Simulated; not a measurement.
# SrS, r2SCAN: a self-consistent calculation at fixed positions

Program: an electronic-structure code (development build), plane waves with its own PAW datasets. The cell is a known structure type with other elements put in, then strained and with its atoms displaced. It was generated, and needn't be a real material.

## Input

Lengths are in Å, energies in eV and positions fractional. Keys for the starting density, mixing and convergence are left out.

```yaml
crystal:
  lattice:
    - [-0.050758, 3.004907, 3.07626]
    - [3.044124, 0.0022, 3.023302]
    - [3.045558, 2.953383, 0.000767]
  atoms:
    - { symbol: Sr, position: [0.962176, 0.024972, 0.02379] }
    - { symbol: S, position: [0.48526, 0.50454, 0.523132] }
kpoints:
  mp_grid: { grid: [5, 5, 5], shift: [0.0, 0.5, 0.0] }
magnetization:
  spin_polarized: false
scf:
  occupations: { method: fermi_dirac }
  lower_state_search: "off"
hamiltonian:
  pseudopotentials: { kind: paw }
  xc: r2scan
basis:
  ecutwfc: 500
```

## Result

- Free energy: -4465.8385 eV per cell, -2232.9193 eV per atom (its zero depends on the PAW datasets)
- Energy extrapolated to zero smearing: -4465.8385 eV per cell
- Valence electrons: 16
- k-points at the start of the run: 63
- Spin: not polarised

Electrons near each atom are the smooth valence density's integral over a sphere (radii in Å: Sr 1.40, S 1.32). The spheres may overlap, only waves up to 11 Å⁻¹ are summed, and the values aren't ionic charges.

| Atom | Electrons |
|---|---|
| Sr 1 | 8.01 |
| S 2 | 5.38 |

Long-wave Fourier components of the smooth valence density, as the integral over the cell of the density times exp(-iG·r), in electrons:

| h k l | d, Å | Re | Im |
|---|---|---|---|
| 1 0 0 | 3.561 | 1.87 | 0.98 |
| 1 1 1 | 3.483 | 2.01 | -0.10 |
| 0 0 1 | 3.480 | 1.99 | -0.32 |
| 0 1 0 | 3.479 | 1.95 | -0.76 |
| 0 1 1 | 3.070 | 7.35 | -1.92 |
| 1 1 0 | 3.049 | 7.52 | 0.56 |
| 1 0 1 | 2.977 | 7.25 | 0.25 |
| 1 0 -1 | 2.182 | 3.70 | 1.33 |
| 1 -1 0 | 2.155 | 3.58 | 1.18 |
| 2 1 1 | 2.149 | 3.73 | 0.47 |
| 1 2 1 | 2.145 | 3.69 | -0.72 |
| 1 1 2 | 2.120 | 3.55 | -0.80 |
| 0 1 -1 | 2.112 | 3.58 | 0.10 |
| 1 -1 -1 | 1.865 | 1.22 | 0.89 |

This state isn't known to be the ground state.
